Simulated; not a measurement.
# PbS, r2SCAN: a self-consistent calculation at fixed positions

Program: an electronic-structure code (development build), plane waves with its own PAW datasets. The cell is a known structure type with other elements put in, then strained and with its atoms displaced. It was generated, and needn't be a real material.

## Input

Lengths are in Å, energies in eV and positions fractional. Keys for the starting density, mixing and convergence are left out.

```yaml
crystal:
  lattice:
    - [0.059578, 2.791936, 2.795196]
    - [2.962265, -0.128141, 2.982915]
    - [2.89529, 2.91268, -0.061166]
  atoms:
    - { symbol: Pb, position: [0.068744, 0.953715, 0.042705] }
    - { symbol: S, position: [0.530107, 0.37388, 0.518551] }
kpoints:
  mp_grid: { grid: [6, 5, 5], shift: [0.5, 0.5, 0.0] }
magnetization:
  spin_polarized: false
scf:
  occupations: { method: fermi_dirac }
  lower_state_search: "off"
hamiltonian:
  pseudopotentials: { kind: paw }
  xc: r2scan
basis:
  ecutwfc: 500
```

## Result

- Free energy: -12827.6720 eV per cell, -6413.8360 eV per atom (its zero depends on the PAW datasets)
- Energy extrapolated to zero smearing: -12827.6718 eV per cell
- Valence electrons: 20
- k-points at the start of the run: 75
- Spin: not polarised

Electrons near each atom are the smooth valence density's integral over a sphere (radii in Å: Pb 1.40, S 1.32). The spheres may overlap, only waves up to 11 Å⁻¹ are summed, and the values aren't ionic charges.

| Atom | Electrons |
|---|---|
| Pb 1 | 11.98 |
| S 2 | 5.38 |

Long-wave Fourier components of the smooth valence density, as its integral over the cell times exp(-iG·r), in electrons:

| h k l | d, Å | Re | Im |
|---|---|---|---|
| 0 1 0 | 3.507 | 5.87 | 0.11 |
| 0 0 1 | 3.402 | 4.88 | -1.84 |
| 1 1 1 | 3.309 | 4.83 | -4.66 |
| 1 0 0 | 3.219 | 4.35 | -2.78 |
| 1 1 0 | 2.910 | 9.27 | 0.49 |
| 1 0 1 | 2.908 | 7.98 | -5.43 |
| 0 1 1 | 2.897 | 9.17 | 1.81 |
| 0 1 -1 | 2.151 | 4.78 | 3.45 |
| 1 2 1 | 2.099 | 4.89 | 0.40 |
| 1 1 2 | 2.053 | 4.33 | -2.49 |
| 1 -1 0 | 2.052 | 3.85 | -3.72 |
| 1 0 -1 | 2.010 | 5.06 | -0.76 |
| 2 1 1 | 1.975 | 3.49 | -2.91 |
| 1 2 0 | 1.819 | 3.50 | 0.14 |

This state isn't known to be the ground state.
